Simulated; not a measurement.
# Cd2Cu2F8, r2SCAN: a self-consistent calculation at fixed positions

Program: an electronic-structure code (development build), plane waves with its own PAW datasets. The cell is a slab in vacuum. It was generated, and needn't be a real material.

## Input

Lengths are in Å, energies in eV and positions fractional. Keys for the starting density, mixing and convergence are left out.

```yaml
crystal:
  lattice:
    - [6.491118, 0.0, 0.0]
    - [2.267254, 4.891691, 0.0]
    - [0.0, 0.0, 16.411171]
  atoms:
    - { symbol: Cd, position: [0.758878, 0.121494, 0.185855] }
    - { symbol: Cd, position: [0.55799, 0.765174, 0.031703] }
    - { symbol: Cu, position: [0.153203, 0.42481, 0.0987] }
    - { symbol: Cu, position: [0.36822, 0.803783, 0.243065] }
    - { symbol: F, position: [0.040176, 0.647196, 0.206755] }
    - { symbol: F, position: [0.092832, 0.159379, 0.236404] }
    - { symbol: F, position: [0.858888, 0.375183, 0.109643] }
    - { symbol: F, position: [0.830381, 0.890141, 0.065766] }
    - { symbol: F, position: [0.643296, 0.510362, 0.267587] }
    - { symbol: F, position: [0.275031, 0.192596, 0.028479] }
    - { symbol: F, position: [0.479904, 0.925957, 0.161512] }
    - { symbol: F, position: [0.424445, 0.437079, 0.119026] }
kpoints:
  mp_grid: { grid: [3, 4, 1], shift: [0.5, 0.5, 0.0] }
magnetization:
  spin_polarized: false
scf:
  occupations: { method: fermi_dirac, width: 0.0511 }
  lower_state_search: "off"
hamiltonian:
  pseudopotentials: { kind: paw }
  xc: r2scan
basis:
  ecutwfc: 500
```

## Result

- Free energy: -36272.8144 eV per cell, -3022.7345 eV per atom (its zero depends on the PAW datasets)
- Energy extrapolated to zero smearing: -36272.7568 eV per cell
- Valence electrons: 134
- k-points at the start of the run: 6
- Spin: not polarised

Electrons near each atom are the smooth valence density's integral over a sphere (radii in Å: Cd 1.40, Cu 1.40, F 0.96). The spheres may overlap, only waves up to 11 Å⁻¹ are summed, and the values aren't ionic charges.

| Atom | Electrons |
|---|---|
| Cd 1 | 18.46 |
| Cd 2 | 18.38 |
| Cu 3 | 19.54 |
| Cu 4 | 18.85 |
| F 5 | 6.64 |
| F 6 | 6.66 |
| F 7 | 6.70 |
| F 8 | 6.69 |
| F 9 | 6.69 |
| F 10 | 6.84 |
| F 11 | 6.76 |
| F 12 | 6.72 |

Long-wave Fourier components of the smooth valence density, as its integral over the cell times exp(-iG·r), in electrons:

| h k l | d, Å | Re | Im |
|---|---|---|---|
| 0 0 1 | 16.411 | 72.0 | -91.4 |
| 0 0 2 | 8.206 | -17.4 | -69.7 |
| 1 0 0 | 5.889 | -15.1 | -2.71 |
| 1 0 1 | 5.543 | -9.84 | 5.96 |
| 1 0 -1 | 5.543 | -5.79 | -6.62 |
| 0 0 3 | 5.470 | -19.3 | -7.18 |
| 1 1 0 | 4.913 | -9.12 | -16.3 |
| 0 1 0 | 4.892 | -0.10 | 7.11 |
| 1 0 2 | 4.785 | -2.07 | -1.39 |
| 1 0 -2 | 4.785 | -3.92 | 2.85 |
| 1 1 1 | 4.707 | -31.8 | -8.44 |
| 1 1 -1 | 4.707 | -11.5 | 5.88 |
| 0 1 1 | 4.688 | -1.05 | -0.76 |
| 0 1 -1 | 4.688 | -5.93 | 2.71 |

This state isn't known to be the ground state.
